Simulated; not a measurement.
# Cl4As4In4, r2SCAN: a self-consistent calculation at fixed positions

Program: an electronic-structure code (development build), plane waves with its own PAW datasets. The cell is a known structure type with other elements put in, at an estimated volume. It was generated, and needn't be a real material.

## Input

Lengths are in Å, energies in eV and positions fractional. Keys for the starting density, mixing and convergence are left out.

```yaml
crystal:
  lattice:
    - [7.422514, 0.0, 0.0]
    - [0.0, 3.957137, 0.0]
    - [0.0, 0.0, 9.736287]
  atoms:
    - { symbol: Cl, position: [0.22492, 0.25, 0.34263] }
    - { symbol: Cl, position: [0.27508, 0.75, 0.84263] }
    - { symbol: Cl, position: [0.72492, 0.25, 0.15737] }
    - { symbol: Cl, position: [0.77508, 0.75, 0.65737] }
    - { symbol: As, position: [0.09161, 0.25, 0.03882] }
    - { symbol: As, position: [0.40839, 0.75, 0.53882] }
    - { symbol: As, position: [0.59161, 0.25, 0.46118] }
    - { symbol: As, position: [0.90839, 0.75, 0.96118] }
    - { symbol: In, position: [0.0901, 0.25, 0.6496] }
    - { symbol: In, position: [0.4099, 0.75, 0.1496] }
    - { symbol: In, position: [0.5901, 0.25, 0.8504] }
    - { symbol: In, position: [0.9099, 0.75, 0.3504] }
kpoints:
  mp_grid: { grid: [3, 5, 2], shift: [0.5, 0.5, 0.5] }
magnetization:
  spin_polarized: false
scf:
  occupations: { method: cold, width: 0.0638 }
  lower_state_search: "off"
hamiltonian:
  pseudopotentials: { kind: paw }
  xc: r2scan
basis:
  ecutwfc: 500
```

## Result

- Free energy: -46241.2509 eV per cell, -3853.4376 eV per atom (its zero depends on the PAW datasets)
- Energy extrapolated to zero smearing: -46241.2512 eV per cell
- Valence electrons: 140
- k-points at the start of the run: 6
- Spin: not polarised

Electrons near each atom are the smooth valence density's integral over a sphere (radii in Å: Cl 1.28, As 1.40, In 1.40). The spheres may overlap, only waves up to 11 Å⁻¹ are summed, and the values aren't ionic charges.

| Atom | Electrons |
|---|---|
| Cl 1 | 6.22 |
| Cl 2 | 6.22 |
| Cl 3 | 6.22 |
| Cl 4 | 6.22 |
| As 5 | 13.87 |
| As 6 | 13.87 |
| As 7 | 13.87 |
| As 8 | 13.87 |
| In 9 | 11.27 |
| In 10 | 11.27 |
| In 11 | 11.27 |
| In 12 | 11.27 |

Long-wave Fourier components of the smooth valence density, as its integral over the cell times exp(-iG·r), in electrons:

| h k l | d, Å | Re | Im |
|---|---|---|---|
| 1 0 1 | 5.903 | 19.4 | 0.00 |
| 1 0 -1 | 5.903 | 19.4 | 0.00 |
| 0 0 2 | 4.868 | 23.5 | 0.00 |
| 1 0 2 | 4.071 | -13.6 | 0.00 |
| 1 0 -2 | 4.071 | 13.6 | 0.00 |
| 2 0 0 | 3.711 | 16.2 | 0.00 |
| 0 1 1 | 3.666 | 2.55 | 0.00 |
| 0 1 -1 | 3.666 | -2.55 | 0.00 |
| 2 0 1 | 3.468 | 10.6 | 0.00 |
| 2 0 -1 | 3.468 | -10.6 | 0.00 |
| 1 1 1 | 3.287 | -3.57 | 0.00 |
| 1 1 -1 | 3.287 | -3.57 | 0.00 |
| 1 -1 1 | 3.287 | 3.57 | 0.00 |
| 1 -1 -1 | 3.287 | 3.57 | 0.00 |

This state isn't known to be the ground state.
